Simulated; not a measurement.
# F6AuO2Mo, PBE: a self-consistent calculation at fixed positions

Program: an electronic-structure code (development build), plane waves with its own PAW datasets. The cell is a crystal's, with a point defect. It was generated, and needn't be a real material.

## Input

Lengths are in Å, energies in eV and positions fractional. Keys for the starting density, mixing and convergence are left out.

```yaml
crystal:
  lattice:
    - [5.37145, -0.081195, 0.129373]
    - [-1.214637, 5.273081, 0.008245]
    - [0.085055, -1.062376, 5.278432]
  atoms:
    - { symbol: F, position: [0.3251, 0.964893, 0.217784] }
    - { symbol: F, position: [0.69743, 0.058969, 0.795452] }
    - { symbol: Au, position: [0.00179, 0.986294, 0.007205] }
    - { symbol: F, position: [0.217132, 0.342972, 0.894786] }
    - { symbol: F, position: [0.763356, 0.69792, 0.080456] }
    - { symbol: O, position: [0.460886, 0.576635, 0.432707] }
    - { symbol: O, position: [0.542898, 0.424141, 0.573424] }
    - { symbol: F, position: [0.078507, 0.788869, 0.676408] }
    - { symbol: F, position: [0.909104, 0.221002, 0.319968] }
    - { symbol: Mo, position: [0.802957, 0.799744, 0.473518] }
kpoints:
  mp_grid: { grid: [4, 4, 4], shift: [0.0, 0.0, 0.0] }
magnetization:
  spin_polarized: false
scf:
  occupations: { method: fermi_dirac }
  lower_state_search: "off"
hamiltonian:
  pseudopotentials: { kind: paw }
  xc: pbe
basis:
  ecutwfc: 420
```

## Result

- Free energy: -24076.2833 eV per cell, -2407.6283 eV per atom (its zero depends on the PAW datasets)
- Energy extrapolated to zero smearing: -24076.1427 eV per cell
- Valence electrons: 87
- k-points at the start of the run: 36
- Spin: not polarised

Electrons near each atom are the smooth valence density's integral over a sphere (radii in Å: F 0.96, Au 1.40, O 0.95, Mo 1.40). The spheres may overlap, only waves up to 11 Å⁻¹ are summed, and the values aren't ionic charges.

| Atom | Electrons |
|---|---|
| F 1 | 6.59 |
| F 2 | 6.62 |
| Au 3 | 18.20 |
| F 4 | 6.55 |
| F 5 | 6.75 |
| O 6 | 5.69 |
| O 7 | 5.56 |
| F 8 | 6.76 |
| F 9 | 6.63 |
| Mo 10 | 12.64 |

Long-wave Fourier components of the smooth valence density, as its integral over the cell times exp(-iG·r), in electrons:

| h k l | d, Å | Re | Im |
|---|---|---|---|
| 0 0 1 | 5.282 | 3.68 | -1.72 |
| 1 0 0 | 5.218 | 16.7 | 10.9 |
| 0 1 0 | 5.159 | 18.8 | 11.1 |
| 1 -1 0 | 4.196 | 29.5 | 0.04 |
| 0 1 -1 | 4.100 | 14.2 | -4.66 |
| 1 0 -1 | 3.720 | 13.2 | -7.97 |
| 1 0 1 | 3.704 | 16.1 | -7.51 |
| 1 -1 1 | 3.557 | 5.91 | -0.37 |
| 0 1 1 | 3.384 | 16.7 | -8.62 |
| 1 1 0 | 3.300 | 10.3 | 6.58 |
| 1 -1 -1 | 3.068 | 5.53 | 1.76 |
| 1 1 -1 | 2.970 | 17.3 | -3.82 |
| 1 1 1 | 2.655 | -20.4 | -0.94 |
| 0 0 2 | 2.641 | 10.1 | 2.19 |

This state isn't known to be the ground state.
